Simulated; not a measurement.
# CaF6Pd, a composed functional: a self-consistent calculation at fixed positions

Program: an electronic-structure code (development build), plane waves with its own PAW datasets. The cell matches entry 1537399 of the Crystallography Open Database, at 1.028 times its volume per atom.

## Input

Lengths are in Å, energies in eV and positions fractional. Keys for the starting density, mixing and convergence are left out.

```yaml
crystal:
  lattice:
    - [2.618747, 4.535802, 0.0]
    - [-2.618747, 4.535802, 0.0]
    - [-2.618747, 1.511931, 4.907835]
  atoms:
    - { symbol: Ca, position: [0.5, 0.0, 0.5] }
    - { symbol: F, position: [0.249, 0.846, 0.79] }
    - { symbol: F, position: [0.905, 0.459, 0.79] }
    - { symbol: F, position: [0.636, 0.115, 0.79] }
    - { symbol: F, position: [0.751, 0.154, 0.21] }
    - { symbol: F, position: [0.095, 0.541, 0.21] }
    - { symbol: F, position: [0.364, 0.885, 0.21] }
    - { symbol: Pd, position: [0.0, 0.0, 0.0] }
kpoints:
  mp_grid: { grid: [3, 3, 2], shift: [0, 0, 0] }
magnetization:
  spin_polarized: false
scf:
  occupations: { method: fermi_dirac, width: 0.0762 }
hamiltonian:
  pseudopotentials: { kind: paw }
  xc:
    exchange: pbe
    correlation: pbe
    exx: { coeff: 0.338, omega: 0.322 }
basis:
  ecutwfc: 420
```

## Result

The hybrid ran on the mesh above. Its free energy and density were then corrected to a 4×5×4 mesh, by adding the change that a PBE run showed between the two meshes.

- Free energy: -13644.0530 eV per cell, -1705.5066 eV per atom (its zero depends on the PAW datasets)
- Valence electrons: 70
- k-points at the start of the run: 10
- Spin: not polarised

Electrons near each atom are the smooth valence density's integral over a sphere (radii in Å: Ca 1.40, F 0.96, Pd 1.40). The spheres may overlap, only waves up to 11 Å⁻¹ are summed, and the values aren't ionic charges.

| Atom | Electrons |
|---|---|
| Ca 1 | 8.54 |
| F 2 | 6.76 |
| F 3 | 6.76 |
| F 4 | 6.76 |
| F 5 | 6.76 |
| F 6 | 6.76 |
| F 7 | 6.76 |
| Pd 8 | 18.07 |

Long-wave Fourier components of the smooth valence density, as its integral over the cell times exp(-iG·r), in electrons:

| h k l | d, Å | Re | Im |
|---|---|---|---|
| 0 0 1 | 4.908 | 16.8 | 0.00 |
| 0 1 1 | 4.335 | 9.01 | 0.00 |
| 1 0 0 | 4.335 | 9.01 | 0.00 |
| 1 1 0 | 4.335 | 9.01 | 0.00 |
| 0 1 0 | 3.862 | 24.0 | 0.00 |
| 1 0 -1 | 3.862 | 24.0 | 0.00 |
| 1 1 1 | 3.862 | 24.0 | 0.00 |
| 0 1 2 | 2.858 | 13.4 | 0.00 |
| 1 0 1 | 2.858 | 13.4 | 0.00 |
| 1 1 -1 | 2.858 | 13.4 | 0.00 |
| 1 -1 -1 | 2.619 | 0.59 | 0.00 |
| 1 2 1 | 2.619 | 0.59 | 0.00 |
| 2 1 0 | 2.619 | 0.59 | 0.00 |
| 1 0 -2 | 2.470 | 4.69 | 0.00 |

This state isn't known to be the ground state.
